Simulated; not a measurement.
# Br2Al4O8, PBE: a self-consistent calculation at fixed positions

Program: an electronic-structure code (development build), plane waves with its own PAW datasets. The cell is a known structure type with other elements put in, at an estimated volume. It was generated, and needn't be a real material.

## Input

Lengths are in Å, energies in eV and positions fractional. Keys for the starting density, mixing and convergence are left out.

```yaml
crystal:
  lattice:
    - [5.095785, 0.0, 0.0]
    - [-2.547892, 4.413082, 0.0]
    - [0.0, 0.0, 8.561582]
  atoms:
    - { symbol: Br, position: [0.0, 0.0, 0.25] }
    - { symbol: Br, position: [0.0, 0.0, 0.75] }
    - { symbol: Al, position: [0.33333, 0.66667, 0.046] }
    - { symbol: Al, position: [0.66667, 0.33333, 0.546] }
    - { symbol: Al, position: [0.33333, 0.66667, 0.454] }
    - { symbol: Al, position: [0.66667, 0.33333, 0.954] }
    - { symbol: O, position: [0.33333, 0.66667, 0.25] }
    - { symbol: O, position: [0.66667, 0.33333, 0.75] }
    - { symbol: O, position: [0.647, 0.0, 0.0] }
    - { symbol: O, position: [0.647, 0.647, 0.5] }
    - { symbol: O, position: [0.0, 0.647, 0.0] }
    - { symbol: O, position: [0.353, 0.0, 0.5] }
    - { symbol: O, position: [0.353, 0.353, 0.0] }
    - { symbol: O, position: [0.0, 0.353, 0.5] }
kpoints:
  mp_grid: { grid: [4, 4, 2], shift: [0.0, 0.0, 0.0] }
magnetization:
  spin_polarized: false
scf:
  occupations: { method: fermi_dirac }
  lower_state_search: "off"
hamiltonian:
  pseudopotentials: { kind: paw }
  xc: pbe
basis:
  ecutwfc: 420
```

## Result

- Free energy: -12257.3038 eV per cell, -875.5217 eV per atom (its zero depends on the PAW datasets)
- Energy extrapolated to zero smearing: -12257.0732 eV per cell
- Valence electrons: 74
- k-points at the start of the run: 8
- Spin: not polarised

Electrons near each atom are the smooth valence density's integral over a sphere (radii in Å: Br 1.40, Al 1.40, O 0.95). The spheres may overlap, only waves up to 11 Å⁻¹ are summed, and the values aren't ionic charges.

| Atom | Electrons |
|---|---|
| Br 1 | 5.60 |
| Br 2 | 5.60 |
| Al 3 | 5.10 |
| Al 4 | 5.10 |
| Al 5 | 5.10 |
| Al 6 | 5.10 |
| O 7 | 5.70 |
| O 8 | 5.70 |
| O 9 | 5.79 |
| O 10 | 5.79 |
| O 11 | 5.79 |
| O 12 | 5.79 |
| O 13 | 5.79 |
| O 14 | 5.79 |

Long-wave Fourier components of the smooth valence density, as its integral over the cell times exp(-iG·r), in electrons:

| h k l | d, Å | Re | Im |
|---|---|---|---|
| 0 1 0 | 4.413 | -1.08 | 0.00 |
| 1 0 0 | 4.413 | -1.08 | 0.00 |
| 1 -1 0 | 4.413 | -1.08 | 0.00 |
| 0 0 2 | 4.281 | 16.5 | 0.00 |
| 1 0 1 | 3.923 | -9.96 | 0.00 |
| 1 0 -1 | 3.923 | 9.96 | 0.00 |
| 1 -1 1 | 3.923 | 9.96 | 0.00 |
| 1 -1 -1 | 3.923 | -9.96 | 0.00 |
| 0 1 1 | 3.923 | 9.96 | 0.00 |
| 0 1 -1 | 3.923 | -9.96 | 0.00 |
| 0 1 2 | 3.073 | -3.87 | 0.00 |
| 0 1 -2 | 3.073 | -3.87 | 0.00 |
| 1 0 2 | 3.073 | -3.87 | 0.00 |
| 1 0 -2 | 3.073 | -3.87 | 0.00 |

This state isn't known to be the ground state.
